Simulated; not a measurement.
# O6NiMoSr2, a composed functional: a self-consistent calculation at fixed positions

Program: an electronic-structure code (development build), plane waves with its own PAW datasets. The cell is strained, with displaced atoms. It was generated, and needn't be a real material.

## Input

Lengths are in Å, energies in eV and positions fractional. Keys for the starting density, mixing and convergence are left out.

```yaml
crystal:
  lattice:
    - [-0.24216, 5.348095, 0.145759]
    - [5.986742, -0.24216, -0.027713]
    - [2.892005, 2.449276, -4.117438]
  atoms:
    - { symbol: O, position: [0.248792, 0.258407, 0.48362] }
    - { symbol: O, position: [0.772049, 0.752924, 0.467094] }
    - { symbol: Ni, position: [0.457641, 0.482904, 0.038453] }
    - { symbol: Mo, position: [0.977134, 0.980916, 0.027255] }
    - { symbol: Sr, position: [0.76087, 0.239248, 0.511537] }
    - { symbol: Sr, position: [0.243467, 0.765364, 0.497396] }
    - { symbol: O, position: [0.208957, 0.239042, 0.012318] }
    - { symbol: O, position: [0.301291, 0.773576, 0.990294] }
    - { symbol: O, position: [0.740354, 0.737092, 0.021891] }
    - { symbol: O, position: [0.760104, 0.24768, 0.982378] }
kpoints:
  mp_grid: { grid: [4, 4, 4], shift: [0.5, 0.5, 0.0] }
magnetization:
  spin_polarized: false
scf:
  occupations: { method: fermi_dirac, width: 0.0253 }
  lower_state_search: "off"
hamiltonian:
  pseudopotentials: { kind: paw }
  xc: { exchange: { slater: 0.42, rpw86: 0.58 }, correlation: pbe }
basis:
  ecutwfc: 420
```

## Result

- Free energy: -21118.4884 eV per cell, -2111.8488 eV per atom (its zero depends on the PAW datasets)
- Energy extrapolated to zero smearing: -21118.4819 eV per cell
- Valence electrons: 88
- k-points at the start of the run: 32
- Spin: not polarised

Electrons near each atom are the smooth valence density's integral over a sphere (radii in Å: O 0.95, Ni 1.38, Mo 1.40, Sr 1.40). The spheres may overlap, only waves up to 11 Å⁻¹ are summed, and the values aren't ionic charges.

| Atom | Electrons |
|---|---|
| O 1 | 5.61 |
| O 2 | 5.68 |
| Ni 3 | 18.01 |
| Mo 4 | 13.52 |
| Sr 5 | 8.02 |
| Sr 6 | 8.00 |
| O 7 | 5.70 |
| O 8 | 5.58 |
| O 9 | 5.67 |
| O 10 | 5.59 |

Long-wave Fourier components of the smooth valence density, as its integral over the cell times exp(-iG·r), in electrons:

| h k l | d, Å | Re | Im |
|---|---|---|---|
| 0 1 1 | 4.869 | -3.43 | 1.78 |
| 0 1 0 | 4.841 | -3.41 | -0.60 |
| 1 0 0 | 4.600 | -3.68 | -2.33 |
| 1 0 1 | 4.390 | -7.22 | -0.34 |
| 0 0 1 | 4.172 | 22.2 | -6.77 |
| 1 -1 0 | 4.155 | 22.5 | 4.49 |
| 1 1 1 | 3.817 | 22.0 | 1.04 |
| 1 -1 -1 | 3.011 | 20.2 | 12.3 |
| 0 2 1 | 2.985 | 21.2 | 0.42 |
| 1 -1 1 | 2.881 | 20.1 | -3.36 |
| 1 1 0 | 2.864 | 19.0 | 3.16 |
| 1 1 2 | 2.771 | 19.6 | -5.29 |
| 2 0 1 | 2.664 | 19.3 | 4.84 |
| 1 -2 -1 | 2.597 | -4.13 | -3.21 |

This state isn't known to be the ground state.
